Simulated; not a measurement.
# Sr2SbRuHg6, PBE: a self-consistent calculation at fixed positions

Program: an electronic-structure code (development build), plane waves with its own PAW datasets. The cell is a known structure type with other elements put in, at an estimated volume. It was generated, and needn't be a real material.

## Input

Lengths are in Å, energies in eV and positions fractional. Keys for the starting density, mixing and convergence are left out.

```yaml
crystal:
  lattice:
    - [0.0, 6.574146, 0.0]
    - [6.574146, 0.0, 0.0]
    - [3.287073, 3.287073, -4.7819]
  atoms:
    - { symbol: Sr, position: [0.258, 0.758, 0.484] }
    - { symbol: Sr, position: [0.758, 0.258, 0.484] }
    - { symbol: Sb, position: [0.001, 0.001, 0.998] }
    - { symbol: Ru, position: [0.496, 0.496, 0.008] }
    - { symbol: Hg, position: [0.767, 0.767, 0.466] }
    - { symbol: Hg, position: [0.232, 0.232, 0.536] }
    - { symbol: Hg, position: [0.263, 0.263, 0.956] }
    - { symbol: Hg, position: [0.263, 0.781, 0.956] }
    - { symbol: Hg, position: [0.781, 0.781, 0.956] }
    - { symbol: Hg, position: [0.781, 0.263, 0.956] }
kpoints:
  mp_grid: { grid: [4, 4, 4], shift: [0.0, 0.0, 0.0] }
magnetization:
  spin_polarized: false
scf:
  occupations: { method: fermi_dirac, width: 0.0814 }
  lower_state_search: "off"
hamiltonian:
  pseudopotentials: { kind: paw }
  xc: pbe
basis:
  ecutwfc: 420
```

## Result

- Free energy: -102318.0325 eV per cell, -10231.8033 eV per atom (its zero depends on the PAW datasets)
- Energy extrapolated to zero smearing: -102317.9599 eV per cell
- Valence electrons: 171
- k-points at the start of the run: 13
- Spin: not polarised

Electrons near each atom are the smooth valence density's integral over a sphere (radii in Å: Sr 1.40, Sb 1.40, Ru 1.40, Hg 1.40). The spheres may overlap, only waves up to 11 Å⁻¹ are summed, and the values aren't ionic charges.

| Atom | Electrons |
|---|---|
| Sr 1 | 8.10 |
| Sr 2 | 8.10 |
| Sb 3 | 15.30 |
| Ru 4 | 15.75 |
| Hg 5 | 19.07 |
| Hg 6 | 19.16 |
| Hg 7 | 19.14 |
| Hg 8 | 19.14 |
| Hg 9 | 19.14 |
| Hg 10 | 19.14 |

Long-wave Fourier components of the smooth valence density, as its integral over the cell times exp(-iG·r), in electrons:

| h k l | d, Å | Re | Im |
|---|---|---|---|
| 0 1 0 | 5.418 | 6.28 | -0.95 |
| 0 1 1 | 5.418 | 6.28 | 0.95 |
| 1 0 0 | 5.418 | 6.28 | -0.95 |
| 1 0 1 | 5.418 | 6.28 | 0.95 |
| 0 0 1 | 4.782 | 41.9 | 16.1 |
| 1 1 1 | 4.649 | 43.5 | 0.00 |
| 1 -1 0 | 4.649 | 43.5 | 0.00 |
| 1 1 0 | 3.333 | 4.25 | -0.81 |
| 1 1 2 | 3.333 | 4.25 | 0.81 |
| 1 -1 1 | 3.333 | 4.25 | 0.81 |
| 1 -1 -1 | 3.333 | 4.25 | -0.81 |
| 0 2 1 | 3.287 | 3.70 | 0.00 |
| 2 0 1 | 3.287 | 3.70 | 0.00 |
| 0 1 2 | 2.869 | -5.96 | 2.04 |

This state isn't known to be the ground state.
